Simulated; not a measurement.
# TaF3, PBE with spin-orbit coupling: a self-consistent calculation at fixed positions

Program: an electronic-structure code (development build), plane waves with its own PAW datasets. The cell is a known structure type with other elements put in, at an estimated volume, with no exact symmetry. It was generated, and needn't be a real material.

## Input

Lengths are in Å, energies in eV and positions fractional. Keys for the starting density, mixing and convergence are left out.

```yaml
crystal:
  lattice:
    - [3.8873395, -0.03268049, 0.00637127]
    - [-0.03268049, 3.8664126, 0.00110683]
    - [0.00637127, 0.00110683, 3.98382061]
  atoms:
    - { symbol: Ta, position: [0.988993, 0.010286, 0.000291] }
    - { symbol: F, position: [0.500119, 0.005025, 0.011241] }
    - { symbol: F, position: [0.998005, 0.509703, 0.957932] }
    - { symbol: F, position: [0.017178, 0.008152, 0.501546] }
kpoints:
  mp_grid: { grid: [5, 5, 5], shift: [0.0, 0.5, 0.0] }
magnetization:
  noncollinear: true
  spin_orbit: true
scf:
  occupations: { method: fermi_dirac }
hamiltonian:
  pseudopotentials: { kind: paw_fr }
  xc: pbe
basis:
  ecutwfc: 420
```

## Result

- Free energy: -12380.3851 eV per cell, -3095.0963 eV per atom (its zero depends on the PAW datasets)
- Energy extrapolated to zero smearing: -12380.3447 eV per cell
- Valence electrons: 34
- k-points at the start of the run: 63
- Spin: spinor wavefunctions, with every site's spin moment under 0.01 μB

Electrons near each atom are the smooth valence density's integral over a sphere (radii in Å: Ta 1.40, F 0.96). The spheres may overlap, only waves up to 11 Å⁻¹ are summed, and the values aren't ionic charges.

| Atom | Electrons |
|---|---|
| Ta 1 | 12.18 |
| F 2 | 6.85 |
| F 3 | 6.85 |
| F 4 | 6.81 |

Long-wave Fourier components of the smooth valence density, as its integral over the cell times exp(-iG·r), in electrons:

| h k l | d, Å | Re | Im |
|---|---|---|---|
| 0 0 1 | 3.984 | 14.3 | 1.21 |
| 1 0 0 | 3.887 | 14.4 | 0.00 |
| 0 1 0 | 3.866 | 14.4 | -0.67 |
| 1 0 1 | 2.787 | 0.67 | 2.83 |
| 1 0 -1 | 2.778 | 0.68 | -0.72 |
| 0 1 1 | 2.775 | 0.89 | -1.68 |
| 0 1 -1 | 2.773 | 1.08 | 1.71 |
| 1 -1 0 | 2.764 | 0.77 | -0.03 |
| 1 1 0 | 2.718 | 0.66 | -0.37 |
| 1 -1 1 | 2.273 | -8.75 | -0.41 |
| 1 -1 -1 | 2.269 | -8.91 | 1.23 |
| 1 1 1 | 2.248 | -8.75 | 0.27 |
| 1 1 -1 | 2.243 | -8.66 | 1.89 |
| 0 0 2 | 1.992 | 14.9 | 1.35 |

This state isn't known to be the ground state.
